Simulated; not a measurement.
# Sr4Zn2As4, PBE: a self-consistent calculation at fixed positions

Program: an electronic-structure code (development build), plane waves with its own PAW datasets. The cell is a known structure type with other elements put in, then strained and with its atoms displaced. It was generated, and needn't be a real material.

## Input

Lengths are in Å, energies in eV and positions fractional. Keys for the starting density, mixing and convergence are left out.

```yaml
crystal:
  lattice:
    - [0.073762, -0.061256, 6.219344]
    - [6.947869, -0.092605, 0.078048]
    - [3.347218, 6.364499, -3.133525]
  atoms:
    - { symbol: Sr, position: [0.33871, 0.823046, 0.713213] }
    - { symbol: Sr, position: [0.650546, 0.154502, 0.274139] }
    - { symbol: Sr, position: [0.185217, 0.547407, 0.27544] }
    - { symbol: Sr, position: [0.851531, 0.432223, 0.753185] }
    - { symbol: Zn, position: [0.222228, 0.018534, 0.961053] }
    - { symbol: Zn, position: [0.756183, 0.974414, 0.015029] }
    - { symbol: As, position: [0.039198, 0.05943, 0.242803] }
    - { symbol: As, position: [0.875996, 0.894934, 0.762911] }
    - { symbol: As, position: [0.409443, 0.298782, 0.786502] }
    - { symbol: As, position: [0.58364, 0.693214, 0.208749] }
kpoints:
  mp_grid: { grid: [3, 3, 3], shift: [0.5, 0.0, 0.5] }
magnetization:
  spin_polarized: false
scf:
  occupations: { method: fermi_dirac }
  lower_state_search: "off"
hamiltonian:
  pseudopotentials: { kind: paw }
  xc: pbe
basis:
  ecutwfc: 420
```

## Result

- Free energy: -40247.2871 eV per cell, -4024.7287 eV per atom (its zero depends on the PAW datasets)
- Energy extrapolated to zero smearing: -40247.2859 eV per cell
- Valence electrons: 124
- k-points at the start of the run: 14
- Spin: not polarised

Electrons near each atom are the smooth valence density's integral over a sphere (radii in Å: Sr 1.40, Zn 1.40, As 1.40). The spheres may overlap, only waves up to 11 Å⁻¹ are summed, and the values aren't ionic charges.

| Atom | Electrons |
|---|---|
| Sr 1 | 8.06 |
| Sr 2 | 8.14 |
| Sr 3 | 8.04 |
| Sr 4 | 8.04 |
| Zn 5 | 11.34 |
| Zn 6 | 11.61 |
| As 7 | 14.29 |
| As 8 | 14.13 |
| As 9 | 14.16 |
| As 10 | 14.15 |

Long-wave Fourier components of the smooth valence density, as its integral over the cell times exp(-iG·r), in electrons:

| h k l | d, Å | Re | Im |
|---|---|---|---|
| 0 0 1 | 6.378 | 25.6 | 1.60 |
| 0 1 0 | 6.170 | 29.3 | 3.27 |
| 0 1 1 | 6.031 | 24.2 | -0.30 |
| 1 0 -1 | 5.631 | -4.61 | 3.69 |
| 1 0 0 | 5.547 | 0.97 | 4.61 |
| 1 1 0 | 4.685 | 9.74 | 5.61 |
| 1 -1 -1 | 4.581 | -12.3 | 0.78 |
| 1 1 -1 | 3.836 | 13.2 | 8.08 |
| 1 -1 0 | 3.727 | 24.8 | 5.03 |
| 1 1 1 | 3.718 | -17.5 | -8.60 |
| 1 -1 -2 | 3.714 | -26.6 | -3.89 |
| 0 1 -1 | 3.671 | 12.4 | 0.62 |
| 0 1 2 | 3.583 | 21.3 | 0.41 |
| 1 0 -2 | 3.541 | -7.59 | -5.95 |

This state isn't known to be the ground state.
